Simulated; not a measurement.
# SiCs2F6, Hartree-Fock: a self-consistent calculation at fixed positions

Program: an electronic-structure code (development build), plane waves with its own PAW datasets. The cell is strained, with displaced atoms. It was generated, and needn't be a real material.

## Input

Lengths are in Å, energies in eV and positions fractional. Keys for the starting density, mixing and convergence are left out.

```yaml
crystal:
  lattice:
    - [-0.15562, 4.509994, 4.588447]
    - [4.334404, 0.000498, 4.43233]
    - [4.426192, 4.445665, -0.091291]
  atoms:
    - { symbol: Si, position: [0.030974, 0.034689, 0.973902] }
    - { symbol: Cs, position: [0.253144, 0.278181, 0.226419] }
    - { symbol: Cs, position: [0.731795, 0.7606, 0.753534] }
    - { symbol: F, position: [0.792683, 0.184667, 0.240535] }
    - { symbol: F, position: [0.194192, 0.810164, 0.22658] }
    - { symbol: F, position: [0.20698, 0.784327, 0.771967] }
    - { symbol: F, position: [0.788018, 0.196582, 0.7989] }
    - { symbol: F, position: [0.231078, 0.195555, 0.813482] }
    - { symbol: F, position: [0.812668, 0.74209, 0.247491] }
kpoints:
  mp_grid: { grid: [2, 2, 2], shift: [0, 0, 0] }
magnetization:
  spin_polarized: false
scf:
  occupations: { method: fermi_dirac }
hamiltonian:
  pseudopotentials: { kind: paw }
  xc: hf
basis:
  ecutwfc: 420
```

## Result

The hybrid ran on the mesh above. Its free energy and density were then corrected to a 4×4×4 mesh, by adding the change that a PBE run showed between the two meshes.

- Free energy: -16641.3421 eV per cell, -1849.0380 eV per atom (its zero depends on the PAW datasets)
- Valence electrons: 64
- k-points at the start of the run: 8
- Spin: not polarised

Electrons near each atom are the smooth valence density's integral over a sphere (radii in Å: Si 1.40, Cs 1.40, F 0.96). The spheres may overlap, only waves up to 11 Å⁻¹ are summed, and the values aren't ionic charges.

| Atom | Electrons |
|---|---|
| Si 1 | 4.30 |
| Cs 2 | 6.68 |
| Cs 3 | 6.68 |
| F 4 | 6.79 |
| F 5 | 6.80 |
| F 6 | 6.76 |
| F 7 | 6.78 |
| F 8 | 6.87 |
| F 9 | 6.78 |

Long-wave Fourier components of the smooth valence density, as its integral over the cell times exp(-iG·r), in electrons:

| h k l | d, Å | Re | Im |
|---|---|---|---|
| 1 0 0 | 5.336 | 11.9 | -0.48 |
| 0 0 1 | 5.235 | 9.87 | -0.70 |
| 0 1 0 | 5.096 | 11.7 | 0.62 |
| 1 1 1 | 5.096 | 8.85 | -0.57 |
| 1 1 0 | 4.551 | 4.80 | 1.15 |
| 1 0 1 | 4.477 | 4.91 | -5.60 |
| 0 1 1 | 4.453 | 4.91 | -1.39 |
| 1 0 -1 | 3.273 | -2.06 | 0.18 |
| 2 1 1 | 3.214 | -1.45 | 3.24 |
| 1 -1 0 | 3.179 | -0.43 | -2.43 |
| 0 1 -1 | 3.170 | -1.19 | -4.58 |
| 1 1 2 | 3.136 | -3.44 | -2.32 |
| 1 2 1 | 3.099 | -2.71 | -4.19 |
| 2 1 0 | 2.792 | -0.36 | 0.58 |

This state isn't known to be the ground state.
